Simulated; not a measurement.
# Cs2KF6V, a composed functional: a self-consistent calculation at fixed positions

Program: an electronic-structure code (development build), plane waves with its own PAW datasets. The cell is a known structure type with other elements put in, at an estimated volume. It was generated, and needn't be a real material.

## Input

Lengths are in Å, energies in eV and positions fractional. Keys for the starting density, mixing and convergence are left out.

```yaml
crystal:
  lattice:
    - [0.0, 4.427036, 4.427036]
    - [4.427036, 0.0, 4.427036]
    - [4.427036, 4.427036, 0.0]
  atoms:
    - { symbol: Cs, position: [0.25, 0.25, 0.25] }
    - { symbol: Cs, position: [0.75, 0.75, 0.75] }
    - { symbol: K, position: [0.5, 0.5, 0.5] }
    - { symbol: F, position: [0.78, 0.22, 0.22] }
    - { symbol: F, position: [0.22, 0.78, 0.22] }
    - { symbol: F, position: [0.22, 0.78, 0.78] }
    - { symbol: F, position: [0.78, 0.22, 0.78] }
    - { symbol: F, position: [0.22, 0.22, 0.78] }
    - { symbol: F, position: [0.78, 0.78, 0.22] }
    - { symbol: V, position: [0.0, 0.0, 0.0] }
kpoints:
  mp_grid: { grid: [4, 4, 4], shift: [0.0, 0.0, 0.0] }
magnetization:
  spin_polarized: false
scf:
  occupations: { method: fermi_dirac }
  lower_state_search: "off"
hamiltonian:
  pseudopotentials: { kind: paw }
  xc: { exchange: r2scan, correlation: pbesol }
basis:
  ecutwfc: 500
```

## Result

- Free energy: -20739.7207 eV per cell, -2073.9721 eV per atom (its zero depends on the PAW datasets)
- Energy extrapolated to zero smearing: -20739.5318 eV per cell
- Valence electrons: 82
- k-points at the start of the run: 8
- Spin: not polarised

Electrons near each atom are the smooth valence density's integral over a sphere (radii in Å: Cs 1.40, K 1.40, F 0.96, V 1.40). The spheres may overlap, only waves up to 11 Å⁻¹ are summed, and the values aren't ionic charges.

| Atom | Electrons |
|---|---|
| Cs 1 | 6.71 |
| Cs 2 | 6.71 |
| K 3 | 7.95 |
| F 4 | 6.77 |
| F 5 | 6.77 |
| F 6 | 6.77 |
| F 7 | 6.77 |
| F 8 | 6.77 |
| F 9 | 6.77 |
| V 10 | 12.89 |

Long-wave Fourier components of the smooth valence density, as its integral over the cell times exp(-iG·r), in electrons:

| h k l | d, Å | Re | Im |
|---|---|---|---|
| 0 0 1 | 5.112 | 10.9 | 0.00 |
| 0 1 0 | 5.112 | 10.9 | 0.00 |
| 1 0 0 | 5.112 | 10.9 | 0.00 |
| 1 1 1 | 5.112 | 10.9 | 0.00 |
| 0 1 1 | 4.427 | 19.9 | 0.00 |
| 1 0 1 | 4.427 | 19.9 | 0.00 |
| 1 1 0 | 4.427 | 19.9 | 0.00 |
| 0 1 -1 | 3.130 | 10.4 | 0.00 |
| 1 0 -1 | 3.130 | 10.4 | 0.00 |
| 1 1 2 | 3.130 | 10.4 | 0.00 |
| 1 2 1 | 3.130 | 10.4 | 0.00 |
| 1 -1 0 | 3.130 | 10.4 | 0.00 |
| 2 1 1 | 3.130 | 10.4 | 0.00 |
| 0 1 2 | 2.670 | 1.34 | 0.00 |

This state isn't known to be the ground state.
